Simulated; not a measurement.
# Dy4InGe4Ru2, a composed functional: a self-consistent calculation at fixed positions

Program: an electronic-structure code (development build), plane waves with its own PAW datasets. The cell is a known structure type with other elements put in, at an estimated volume. It was generated, and needn't be a real material.

## Input

Lengths are in Å, energies in eV and positions fractional. Keys for the starting density, mixing and convergence are left out.

```yaml
crystal:
  lattice:
    - [0.0, 4.249875, 0.0]
    - [7.760169, -2.124938, 0.0]
    - [2.25209, 0.0, -6.6962]
  atoms:
    - { symbol: Dy, position: [0.40878, 0.81756, 0.38929] }
    - { symbol: Dy, position: [0.59122, 0.18244, 0.61071] }
    - { symbol: Dy, position: [0.3448, 0.6896, 0.93761] }
    - { symbol: Dy, position: [0.6552, 0.3104, 0.06239] }
    - { symbol: In, position: [0.0, 0.0, 0.0] }
    - { symbol: Ge, position: [0.2033, 0.4066, 0.72985] }
    - { symbol: Ge, position: [0.7967, 0.5934, 0.27015] }
    - { symbol: Ge, position: [0.06439, 0.12878, 0.33834] }
    - { symbol: Ge, position: [0.93561, 0.87122, 0.66166] }
    - { symbol: Ru, position: [0.21682, 0.43364, 0.3568] }
    - { symbol: Ru, position: [0.78318, 0.56636, 0.6432] }
kpoints:
  mp_grid: { grid: [5, 3, 3], shift: [0.5, 0.0, 0.5] }
magnetization:
  spin_polarized: false
scf:
  occupations: { method: fermi_dirac, width: 0.0289 }
  lower_state_search: "off"
hamiltonian:
  pseudopotentials: { kind: paw }
  xc: { exchange: { pbe: 0.33, slater: 0.67 }, correlation: pbe }
basis:
  ecutwfc: 420
```

## Result

- Free energy: -75503.8079 eV per cell, -6863.9825 eV per atom (its zero depends on the PAW datasets)
- Energy extrapolated to zero smearing: -75503.5406 eV per cell
- Valence electrons: 181
- k-points at the start of the run: 23
- Spin: not polarised

Electrons near each atom are the smooth valence density's integral over a sphere (radii in Å: Dy 1.40, In 1.40, Ge 1.40, Ru 1.40). The spheres may overlap, only waves up to 11 Å⁻¹ are summed, and the values aren't ionic charges.

| Atom | Electrons |
|---|---|
| Dy 1 | 17.97 |
| Dy 2 | 17.97 |
| Dy 3 | 17.95 |
| Dy 4 | 17.95 |
| In 5 | 11.46 |
| Ge 6 | 13.27 |
| Ge 7 | 13.27 |
| Ge 8 | 13.23 |
| Ge 9 | 13.23 |
| Ru 10 | 15.32 |
| Ru 11 | 15.32 |

Long-wave Fourier components of the smooth valence density, as its integral over the cell times exp(-iG·r), in electrons:

| h k l | d, Å | Re | Im |
|---|---|---|---|
| 0 1 0 | 7.355 | -17.3 | 0.00 |
| 0 0 1 | 6.696 | -17.6 | 0.00 |
| 0 1 1 | 5.993 | -5.05 | 0.00 |
| 0 1 -1 | 4.314 | -0.29 | 0.00 |
| 1 0 0 | 4.083 | -1.01 | 0.00 |
| 1 -1 0 | 4.083 | -1.01 | 0.00 |
| 0 2 1 | 3.770 | -9.11 | 0.00 |
| 0 2 0 | 3.678 | -8.55 | 0.00 |
| 1 0 1 | 3.632 | -6.66 | 0.00 |
| 1 -1 -1 | 3.632 | -6.66 | 0.00 |
| 0 1 2 | 3.496 | -5.68 | 0.00 |
| 1 0 -1 | 3.357 | 2.81 | 0.00 |
| 1 -1 1 | 3.357 | 2.81 | 0.00 |
| 0 0 2 | 3.348 | -1.49 | 0.00 |

This state isn't known to be the ground state.
